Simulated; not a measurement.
# Cu2Co2P4O14, r2SCAN: a self-consistent calculation at fixed positions

Program: an electronic-structure code (development build), plane waves with its own PAW datasets. The cell is a crystal's, with a point defect. It was generated, and needn't be a real material.

## Input

Lengths are in Å, energies in eV and positions fractional. Keys for the starting density, mixing and convergence are left out.

```yaml
crystal:
  lattice:
    - [3.491291, -8.444528, 0.017578]
    - [2.64734, 2.094692, 4.195259]
    - [-2.628337, -2.113421, 4.207669]
  atoms:
    - { symbol: Cu, position: [0.359786, 0.933989, 0.532704], spin: 1.0 }
    - { symbol: Cu, position: [0.867017, 0.927804, 0.530584], spin: -1.0 }
    - { symbol: Co, position: [0.354596, 0.307625, 0.901486], spin: 3.0 }
    - { symbol: Co, position: [0.861047, 0.295321, 0.88339], spin: -3.0 }
    - { symbol: P, position: [0.148532, 0.3864, 0.425166], spin: 0.0 }
    - { symbol: O, position: [0.652554, 0.386969, 0.451995], spin: 0.0 }
    - { symbol: P, position: [0.067594, 0.814804, 0.02659], spin: 0.0 }
    - { symbol: P, position: [0.595127, 0.842368, 0.011194], spin: 0.0 }
    - { symbol: O, position: [0.004834, 0.255122, 0.60103], spin: 0.0 }
    - { symbol: O, position: [0.508977, 0.256888, 0.598961], spin: 0.0 }
    - { symbol: O, position: [0.231587, 0.245906, 0.261725], spin: 0.0 }
    - { symbol: O, position: [0.74774, 0.260981, 0.261232], spin: 0.0 }
    - { symbol: O, position: [0.253689, 0.54832, 0.579832], spin: 0.0 }
    - { symbol: O, position: [0.758516, 0.556495, 0.59606], spin: 0.0 }
    - { symbol: O, position: [0.109752, 0.544907, 0.146185], spin: 0.0 }
    - { symbol: P, position: [0.605631, 0.527232, 0.157048], spin: 0.0 }
    - { symbol: O, position: [0.230419, 0.991389, 0.860136], spin: 0.0 }
    - { symbol: O, position: [0.721567, 0.994084, 0.852604], spin: 0.0 }
    - { symbol: O, position: [0.477927, 0.648798, 0.883009], spin: 0.0 }
    - { symbol: O, position: [0.989608, 0.663305, 0.857629], spin: 0.0 }
    - { symbol: O, position: [0.479975, 0.982204, 0.118714], spin: 0.0 }
    - { symbol: O, position: [0.972122, 0.972578, 0.138561], spin: 0.0 }
kpoints:
  mp_grid: { grid: [2, 4, 4], shift: [0.5, 0.5, 0.0] }
magnetization:
  spin_polarized: true
scf:
  occupations: { method: fermi_dirac }
hamiltonian:
  pseudopotentials: { kind: paw }
  xc: r2scan
basis:
  ecutwfc: 500
```

## Result

- Free energy: -34501.6512 eV per cell, -1568.2569 eV per atom (its zero depends on the PAW datasets)
- Energy extrapolated to zero smearing: -34501.5723 eV per cell
- Valence electrons: 176
- k-points at the start of the run: 16
- Spin: collinear
- Total spin moment of the cell: about -0.4 μB

Electrons near each atom are the smooth valence density's integral over a sphere (radii in Å: Cu 1.40, Co 1.39, P 1.39, O 0.95). The spheres may overlap, only waves up to 11 Å⁻¹ are summed, and the values aren't ionic charges. The spin moments are the program's own, from other spheres that don't overlap.

| Atom | Electrons | Spin moment, μB |
|---|---|---|
| Cu 1 | 18.18 | 0.48 |
| Cu 2 | 18.34 | -0.34 |
| Co 3 | 16.44 | 2.54 |
| Co 4 | 16.48 | -2.46 |
| P 5 | 9.49 | 0.00 |
| O 6 | 5.87 | 0.05 |
| P 7 | 9.51 | 0.00 |
| P 8 | 10.03 | 0.00 |
| O 9 | 6.08 | -0.04 |
| O 10 | 5.79 | 0.04 |
| O 11 | 6.02 | 0.03 |
| O 12 | 5.58 | -0.03 |
| O 13 | 5.78 | 0.05 |
| O 14 | 5.52 | 0.06 |
| O 15 | 5.98 | 0.00 |
| P 16 | 5.67 | -0.18 |
| O 17 | 5.89 | 0.07 |
| O 18 | 6.22 | -0.06 |
| O 19 | 5.76 | -0.05 |
| O 20 | 5.93 | -0.03 |
| O 21 | 5.91 | -0.01 |
| O 22 | 5.97 | -0.03 |

Long-wave Fourier components of the smooth valence density, as its integral over the cell times exp(-iG·r), in electrons:

| h k l | d, Å | Re | Im |
|---|---|---|---|
| 1 0 0 | 8.779 | 2.27 | -0.18 |
| 0 0 1 | 5.133 | -3.22 | 24.2 |
| 0 1 0 | 5.133 | 14.1 | -18.6 |
| 1 0 1 | 4.936 | -1.70 | -3.64 |
| 1 -1 0 | 4.920 | -1.31 | -1.02 |
| 2 0 0 | 4.389 | -8.77 | 41.0 |
| 0 1 1 | 4.201 | -11.8 | -10.8 |
| 1 1 0 | 4.064 | 1.06 | 2.63 |
| 1 0 -1 | 4.055 | 1.98 | -2.69 |
| 1 1 1 | 3.797 | -1.83 | 4.03 |
| 1 -1 -1 | 3.783 | -0.67 | 4.73 |
| 2 0 1 | 3.777 | -15.5 | -12.6 |
| 2 -1 0 | 3.763 | -5.89 | 14.7 |
| 1 -1 1 | 3.359 | -1.01 | 5.01 |

This state isn't known to be the ground state.
